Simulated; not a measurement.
# Ca4Cd2As4, PBE: a self-consistent calculation at fixed positions

Program: an electronic-structure code (development build), plane waves with its own PAW datasets. The cell is disordered. It was generated, and needn't be a real material.

## Input

Lengths are in Å, energies in eV and positions fractional. Keys for the starting density, mixing and convergence are left out.

```yaml
crystal:
  lattice:
    - [7.128337, 0.161868, 0.443332]
    - [-0.500936, 6.43553, 0.809576]
    - [-0.738052, 0.719781, 6.027468]
  atoms:
    - { symbol: Ca, position: [0.150137, 0.61988, 0.89367] }
    - { symbol: Ca, position: [0.815179, 0.888475, 0.528354] }
    - { symbol: Ca, position: [0.416646, 0.204054, 0.907833] }
    - { symbol: Ca, position: [0.885086, 0.182425, 0.905606] }
    - { symbol: Cd, position: [0.164901, 0.8875, 0.251712] }
    - { symbol: Cd, position: [0.002725, 0.447882, 0.403788] }
    - { symbol: As, position: [0.639663, 0.461452, 0.532327] }
    - { symbol: As, position: [0.745875, 0.572143, 0.028724] }
    - { symbol: As, position: [0.414148, 0.916658, 0.600842] }
    - { symbol: As, position: [0.349017, 0.302346, 0.345293] }
kpoints:
  mp_grid: { grid: [3, 3, 3], shift: [0.5, 0.0, 0.5] }
magnetization:
  spin_polarized: false
scf:
  occupations: { method: fermi_dirac, width: 0.0181 }
  lower_state_search: "off"
hamiltonian:
  pseudopotentials: { kind: paw }
  xc: pbe
basis:
  ecutwfc: 420
```

## Result

- Free energy: -43203.0216 eV per cell, -4320.3022 eV per atom (its zero depends on the PAW datasets)
- Energy extrapolated to zero smearing: -43203.0180 eV per cell
- Valence electrons: 140
- k-points at the start of the run: 14
- Spin: not polarised

Electrons near each atom are the smooth valence density's integral over a sphere (radii in Å: Ca 1.40, Cd 1.40, As 1.40). The spheres may overlap, only waves up to 11 Å⁻¹ are summed, and the values aren't ionic charges.

| Atom | Electrons |
|---|---|
| Ca 1 | 8.47 |
| Ca 2 | 8.43 |
| Ca 3 | 8.47 |
| Ca 4 | 8.46 |
| Cd 5 | 18.80 |
| Cd 6 | 18.77 |
| As 7 | 13.94 |
| As 8 | 13.84 |
| As 9 | 13.98 |
| As 10 | 13.95 |

Long-wave Fourier components of the smooth valence density, as its integral over the cell times exp(-iG·r), in electrons:

| h k l | d, Å | Re | Im |
|---|---|---|---|
| 1 0 0 | 7.128 | 6.24 | -7.71 |
| 0 1 0 | 6.298 | -15.3 | -1.87 |
| 0 0 1 | 5.917 | -21.0 | -15.1 |
| 0 1 1 | 4.966 | 1.31 | 8.19 |
| 1 -1 0 | 4.801 | -9.14 | -32.9 |
| 1 0 -1 | 4.661 | 23.3 | 20.8 |
| 1 1 0 | 4.643 | -8.49 | -13.8 |
| 1 0 1 | 4.452 | -10.6 | -13.2 |
| 1 -1 -1 | 4.206 | 20.8 | 4.31 |
| 1 1 1 | 3.955 | 9.55 | 3.14 |
| 0 1 -1 | 3.863 | 2.13 | -3.57 |
| 2 0 0 | 3.564 | -6.00 | 5.47 |
| 1 1 -1 | 3.410 | 9.83 | 3.77 |
| 1 -1 1 | 3.383 | -10.6 | -12.0 |

This state isn't known to be the ground state.
